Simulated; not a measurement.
# Ru2S2, r2SCAN: a self-consistent calculation at fixed positions

Program: an electronic-structure code (development build), plane waves with its own PAW datasets. The cell is a known structure type with other elements put in, at an estimated volume. It was generated, and needn't be a real material.

## Input

Lengths are in Å, energies in eV and positions fractional. Keys for the starting density, mixing and convergence are left out.

```yaml
crystal:
  lattice:
    - [3.60338466, 0.0, 0.0]
    - [-1.80169284, 3.12062569, 0.0]
    - [0.0, 0.0, 5.65251172]
  atoms:
    - { symbol: Ru, position: [0.0, 0.0, 0.0] }
    - { symbol: Ru, position: [0.0, 0.0, 0.5] }
    - { symbol: S, position: [0.33333, 0.66667, 0.275] }
    - { symbol: S, position: [0.66666, 0.33333, 0.775] }
kpoints:
  mp_grid: { grid: [6, 6, 3], shift: [0.0, 0.0, 0.5] }
magnetization:
  spin_polarized: false
scf:
  occupations: { method: fermi_dirac }
  lower_state_search: "off"
hamiltonian:
  pseudopotentials: { kind: paw }
  xc: r2scan
basis:
  ecutwfc: 500
```

## Result

- Free energy: -13593.6377 eV per cell, -3398.4094 eV per atom (its zero depends on the PAW datasets)
- Energy extrapolated to zero smearing: -13593.5847 eV per cell
- Valence electrons: 44
- k-points at the start of the run: 14
- Spin: not polarised

Electrons near each atom are the smooth valence density's integral over a sphere (radii in Å: Ru 1.40, S 1.32). The spheres may overlap, only waves up to 11 Å⁻¹ are summed, and the values aren't ionic charges.

| Atom | Electrons |
|---|---|
| Ru 1 | 15.15 |
| Ru 2 | 15.15 |
| S 3 | 5.53 |
| S 4 | 5.53 |

Long-wave Fourier components of the smooth valence density, as its integral over the cell times exp(-iG·r), in electrons:

| h k l | d, Å | Re | Im |
|---|---|---|---|
| 0 1 0 | 3.121 | 17.2 | 0.00 |
| 1 0 0 | 3.121 | 17.2 | 0.00 |
| 1 -1 0 | 3.121 | 17.2 | 0.00 |
| 0 0 2 | 2.826 | 14.0 | 1.53 |
| 0 1 1 | 2.732 | 3.64 | -0.59 |
| 0 1 -1 | 2.732 | -3.64 | -0.59 |
| 1 0 1 | 2.732 | -3.64 | 0.59 |
| 1 0 -1 | 2.732 | 3.64 | 0.59 |
| 1 -1 1 | 2.732 | 3.64 | -0.59 |
| 1 -1 -1 | 2.732 | -3.64 | -0.59 |
| 0 1 2 | 2.095 | 13.4 | -0.26 |
| 0 1 -2 | 2.095 | 13.4 | 0.26 |
| 1 0 2 | 2.095 | 13.4 | -0.26 |
| 1 0 -2 | 2.095 | 13.4 | 0.26 |

This state isn't known to be the ground state.
